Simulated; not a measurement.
# AgCaTb2, PBE: a self-consistent calculation at fixed positions

Program: an electronic-structure code (development build), plane waves with its own PAW datasets. The cell is a known structure type with other elements put in, then strained and with its atoms displaced. It was generated, and needn't be a real material.

## Input

Lengths are in Å, energies in eV and positions fractional. Keys for the starting density, mixing and convergence are left out.

```yaml
crystal:
  lattice:
    - [0.002197, 3.575241, 3.604526]
    - [3.74531, -0.090695, 3.697418]
    - [3.648264, 3.571087, 0.006351]
  atoms:
    - { symbol: Ag, position: [0.831596, 0.707971, 0.763069] }
    - { symbol: Ca, position: [0.970748, 0.919268, 0.03427] }
    - { symbol: Tb, position: [0.237263, 0.25386, 0.287773] }
    - { symbol: Tb, position: [0.497368, 0.496269, 0.485923] }
kpoints:
  mp_grid: { grid: [4, 4, 4], shift: [0.0, 0.5, 0.0] }
magnetization:
  spin_polarized: false
scf:
  occupations: { method: fermi_dirac }
  lower_state_search: "off"
hamiltonian:
  pseudopotentials: { kind: paw }
  xc: pbe
basis:
  ecutwfc: 420
```

## Result

- Free energy: -29283.8303 eV per cell, -7320.9576 eV per atom (its zero depends on the PAW datasets)
- Energy extrapolated to zero smearing: -29283.0890 eV per cell
- Valence electrons: 67
- k-points at the start of the run: 32
- Spin: not polarised

Electrons near each atom are the smooth valence density's integral over a sphere (radii in Å: Ag 1.40, Ca 1.40, Tb 1.40). The spheres may overlap, only waves up to 11 Å⁻¹ are summed, and the values aren't ionic charges.

| Atom | Electrons |
|---|---|
| Ag 1 | 18.16 |
| Ca 2 | 8.70 |
| Tb 3 | 17.08 |
| Tb 4 | 17.04 |

Long-wave Fourier components of the smooth valence density, as its integral over the cell times exp(-iG·r), in electrons:

| h k l | d, Å | Re | Im |
|---|---|---|---|
| 0 1 0 | 4.327 | -12.7 | 3.60 |
| 1 1 1 | 4.185 | -10.3 | 1.03 |
| 1 0 0 | 4.183 | 1.32 | 0.10 |
| 0 0 1 | 4.178 | -9.45 | -1.49 |
| 0 1 1 | 3.694 | -7.49 | 4.30 |
| 1 1 0 | 3.646 | -8.84 | 7.49 |
| 1 0 1 | 3.617 | -5.22 | 11.2 |
| 1 2 1 | 2.630 | 34.5 | 2.77 |
| 1 -1 0 | 2.618 | 33.4 | -8.43 |
| 0 1 -1 | 2.598 | 34.6 | 8.51 |
| 1 0 -1 | 2.561 | 34.3 | -0.26 |
| 1 1 2 | 2.552 | 33.9 | -5.16 |
| 2 1 1 | 2.538 | 31.0 | -4.80 |
| 0 2 1 | 2.258 | 0.77 | 1.72 |

This state isn't known to be the ground state.
